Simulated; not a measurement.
# Cs2I2Ag2Br2, HSE06: a self-consistent calculation at fixed positions

Program: an electronic-structure code (development build), plane waves with its own PAW datasets. The cell is a known structure type with other elements put in, at an estimated volume. It was generated, and needn't be a real material.

## Input

Lengths are in Å, energies in eV and positions fractional. Keys for the starting density, mixing and convergence are left out.

```yaml
crystal:
  lattice:
    - [4.915238, 0.0, 0.0]
    - [2.457619, -7.966965, 0.0]
    - [0.0, 0.0, -7.771285]
  atoms:
    - { symbol: Cs, position: [0.39647, 0.20706, 0.25] }
    - { symbol: Cs, position: [0.60353, 0.79294, 0.75] }
    - { symbol: I, position: [0.29755, 0.4049, 0.75] }
    - { symbol: I, position: [0.70245, 0.5951, 0.25] }
    - { symbol: Ag, position: [0.88317, 0.23366, 0.75] }
    - { symbol: Ag, position: [0.11683, 0.76634, 0.25] }
    - { symbol: Br, position: [0.0, 0.0, 0.5] }
    - { symbol: Br, position: [0.0, 0.0, 0.0] }
kpoints:
  mp_grid: { grid: [2, 1, 1], shift: [0, 0, 0] }
magnetization:
  spin_polarized: false
scf:
  occupations: { method: fermi_dirac }
hamiltonian:
  pseudopotentials: { kind: paw }
  xc: hse06
basis:
  ecutwfc: 420
```

## Result

The hybrid ran on the mesh above. Its free energy and density were then corrected to a 4×3×3 mesh, by adding the change that a PBE run showed between the two meshes.

- Free energy: -47153.3037 eV per cell, -5894.1630 eV per atom (its zero depends on the PAW datasets)
- Valence electrons: 104
- k-points at the start of the run: 2
- Spin: not polarised

Electrons near each atom are the smooth valence density's integral over a sphere (radii in Å: Cs 1.40, I 1.40, Ag 1.40, Br 1.40). The spheres may overlap, only waves up to 11 Å⁻¹ are summed, and the values aren't ionic charges.

| Atom | Electrons |
|---|---|
| Cs 1 | 6.70 |
| Cs 2 | 6.70 |
| I 3 | 15.13 |
| I 4 | 15.13 |
| Ag 5 | 18.00 |
| Ag 6 | 18.00 |
| Br 7 | 6.16 |
| Br 8 | 6.16 |

Long-wave Fourier components of the smooth valence density, as its integral over the cell times exp(-iG·r), in electrons:

| h k l | d, Å | Re | Im |
|---|---|---|---|
| 0 1 0 | 7.967 | -5.80 | 0.00 |
| 0 1 1 | 5.563 | 37.3 | 0.00 |
| 0 1 -1 | 5.563 | -37.3 | 0.00 |
| 1 0 0 | 4.697 | 16.8 | 0.00 |
| 1 1 0 | 4.697 | 16.8 | 0.00 |
| 1 0 1 | 4.020 | -1.77 | 0.00 |
| 1 0 -1 | 4.020 | 1.77 | 0.00 |
| 1 1 1 | 4.020 | 1.77 | 0.00 |
| 1 1 -1 | 4.020 | -1.77 | 0.00 |
| 0 2 0 | 3.983 | -19.3 | 0.00 |
| 0 0 2 | 3.886 | -54.4 | 0.00 |
| 1 2 0 | 3.607 | 12.3 | 0.00 |
| 1 -1 0 | 3.607 | 12.3 | 0.00 |
| 0 2 1 | 3.545 | -19.9 | 0.00 |

This state isn't known to be the ground state.
